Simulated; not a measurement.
# Sb2Te2Sc2, a composed functional: a self-consistent calculation at fixed positions

Program: an electronic-structure code (development build), plane waves with its own PAW datasets. The cell is a known structure type with other elements put in, at an estimated volume. It was generated, and needn't be a real material.

## Input

Lengths are in Å, energies in eV and positions fractional. Keys for the starting density, mixing and convergence are left out.

```yaml
crystal:
  lattice:
    - [4.30489, 0.0, 0.0]
    - [0.0, 4.30489, 0.0]
    - [0.0, 0.0, 9.028456]
  atoms:
    - { symbol: Sb, position: [0.0, 0.0, 0.0] }
    - { symbol: Sb, position: [0.5, 0.5, 0.0] }
    - { symbol: Te, position: [0.0, 0.5, 0.6289] }
    - { symbol: Te, position: [0.5, 0.0, 0.3711] }
    - { symbol: Sc, position: [0.0, 0.5, 0.2685] }
    - { symbol: Sc, position: [0.5, 0.0, 0.7315] }
kpoints:
  mp_grid: { grid: [4, 4, 2], shift: [0.5, 0.5, 0.0] }
magnetization:
  spin_polarized: false
scf:
  occupations: { method: fermi_dirac }
  lower_state_search: "off"
hamiltonian:
  pseudopotentials: { kind: paw }
  xc: { exchange: { slater: 0.87, rpw86: 0.13 }, correlation: pbe }
basis:
  ecutwfc: 420
```

## Result

- Free energy: -30388.8076 eV per cell, -5064.8013 eV per atom (its zero depends on the PAW datasets)
- Energy extrapolated to zero smearing: -30388.7679 eV per cell
- Valence electrons: 84
- k-points at the start of the run: 6
- Spin: not polarised

Electrons near each atom are the smooth valence density's integral over a sphere (radii in Å: Sb 1.40, Te 1.40, Sc 1.40). The spheres may overlap, only waves up to 11 Å⁻¹ are summed, and the values aren't ionic charges.

| Atom | Electrons |
|---|---|
| Sb 1 | 13.07 |
| Sb 2 | 13.07 |
| Te 3 | 14.03 |
| Te 4 | 14.03 |
| Sc 5 | 9.30 |
| Sc 6 | 9.30 |

Long-wave Fourier components of the smooth valence density, as its integral over the cell times exp(-iG·r), in electrons:

| h k l | d, Å | Re | Im |
|---|---|---|---|
| 0 0 1 | 9.028 | 4.93 | 0.00 |
| 0 0 2 | 4.514 | 5.85 | 0.00 |
| 0 1 1 | 3.886 | 0.00 | -1.55 |
| 0 1 -1 | 3.886 | 0.00 | 1.55 |
| 1 0 1 | 3.886 | 0.00 | 1.55 |
| 1 0 -1 | 3.886 | 0.00 | -1.55 |
| 0 1 2 | 3.115 | 0.00 | 16.4 |
| 0 1 -2 | 3.115 | 0.00 | -16.4 |
| 1 0 2 | 3.115 | 0.00 | -16.4 |
| 1 0 -2 | 3.115 | 0.00 | 16.4 |
| 1 1 0 | 3.044 | -13.6 | 0.00 |
| 1 -1 0 | 3.044 | -13.6 | 0.00 |
| 0 0 3 | 3.010 | 35.9 | 0.00 |
| 1 1 1 | 2.885 | 30.9 | 0.00 |

This state isn't known to be the ground state.
